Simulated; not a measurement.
# N2P2Na6, HSE06: a self-consistent calculation at fixed positions

Program: an electronic-structure code (development build), plane waves with its own PAW datasets. The cell is a known structure type with other elements put in, then strained and with its atoms displaced. It was generated, and needn't be a real material.

## Input

Lengths are in Å, energies in eV and positions fractional. Keys for the starting density, mixing and convergence are left out.

```yaml
crystal:
  lattice:
    - [0.120513, 6.453804, 0.13095]
    - [5.976204, 0.120513, 0.12996]
    - [2.950573, 3.188628, -4.360939]
  atoms:
    - { symbol: "N", position: [0.016621, 0.981066, 0.965414] }
    - { symbol: "N", position: [0.484567, 0.556767, 0.001631] }
    - { symbol: P, position: [0.786257, 0.282542, 0.452077] }
    - { symbol: P, position: [0.229533, 0.769703, 0.501217] }
    - { symbol: Na, position: [0.716945, 0.206653, 0.993713] }
    - { symbol: Na, position: [0.228975, 0.274628, 0.997682] }
    - { symbol: Na, position: [0.290739, 0.794164, 0.985437] }
    - { symbol: Na, position: [0.779416, 0.698864, 0.974158] }
    - { symbol: Na, position: [0.267446, 0.250365, 0.514831] }
    - { symbol: Na, position: [0.75926, 0.790919, 0.486868] }
kpoints:
  mp_grid: { grid: [2, 2, 3], shift: [0, 0, 0] }
magnetization:
  spin_polarized: false
scf:
  occupations: { method: fermi_dirac }
hamiltonian:
  pseudopotentials: { kind: paw }
  xc: hse06
basis:
  ecutwfc: 420
```

## Result

The hybrid ran on the mesh above. Its free energy and density were then corrected to a 4×4×4 mesh, by adding the change that a PBE run showed between the two meshes.

- Free energy: -11190.4654 eV per cell, -1119.0465 eV per atom (its zero depends on the PAW datasets)
- Valence electrons: 74
- k-points at the start of the run: 8
- Spin: not polarised

Electrons near each atom are the smooth valence density's integral over a sphere (radii in Å: N 1.02, P 1.39, Na 1.40). The spheres may overlap, only waves up to 11 Å⁻¹ are summed, and the values aren't ionic charges.

| Atom | Electrons |
|---|---|
| N 1 | 4.55 |
| N 2 | 4.60 |
| P 3 | 4.05 |
| P 4 | 4.05 |
| Na 5 | 8.42 |
| Na 6 | 8.42 |
| Na 7 | 9.03 |
| Na 8 | 8.76 |
| Na 9 | 8.61 |
| Na 10 | 8.47 |

Long-wave Fourier components of the smooth valence density, as its integral over the cell times exp(-iG·r), in electrons:

| h k l | d, Å | Re | Im |
|---|---|---|---|
| 1 0 0 | 5.339 | -0.23 | -0.94 |
| 1 0 1 | 5.136 | -0.33 | -0.09 |
| 0 1 0 | 5.069 | 2.49 | 1.61 |
| 0 1 1 | 4.875 | -2.27 | 2.63 |
| 0 0 1 | 4.485 | 17.7 | 2.39 |
| 1 1 1 | 4.464 | 15.7 | -4.67 |
| 1 -1 0 | 4.300 | 15.8 | -0.25 |
| 1 1 0 | 3.263 | -3.91 | 0.03 |
| 2 0 1 | 3.223 | -1.20 | -2.15 |
| 1 -1 1 | 3.109 | -3.34 | 1.10 |
| 1 -1 -1 | 3.099 | -5.22 | -1.84 |
| 1 1 2 | 3.073 | -3.69 | 2.05 |
| 0 2 1 | 2.984 | -0.71 | -8.37 |
| 2 1 1 | 2.790 | -9.37 | 0.82 |

This state isn't known to be the ground state.
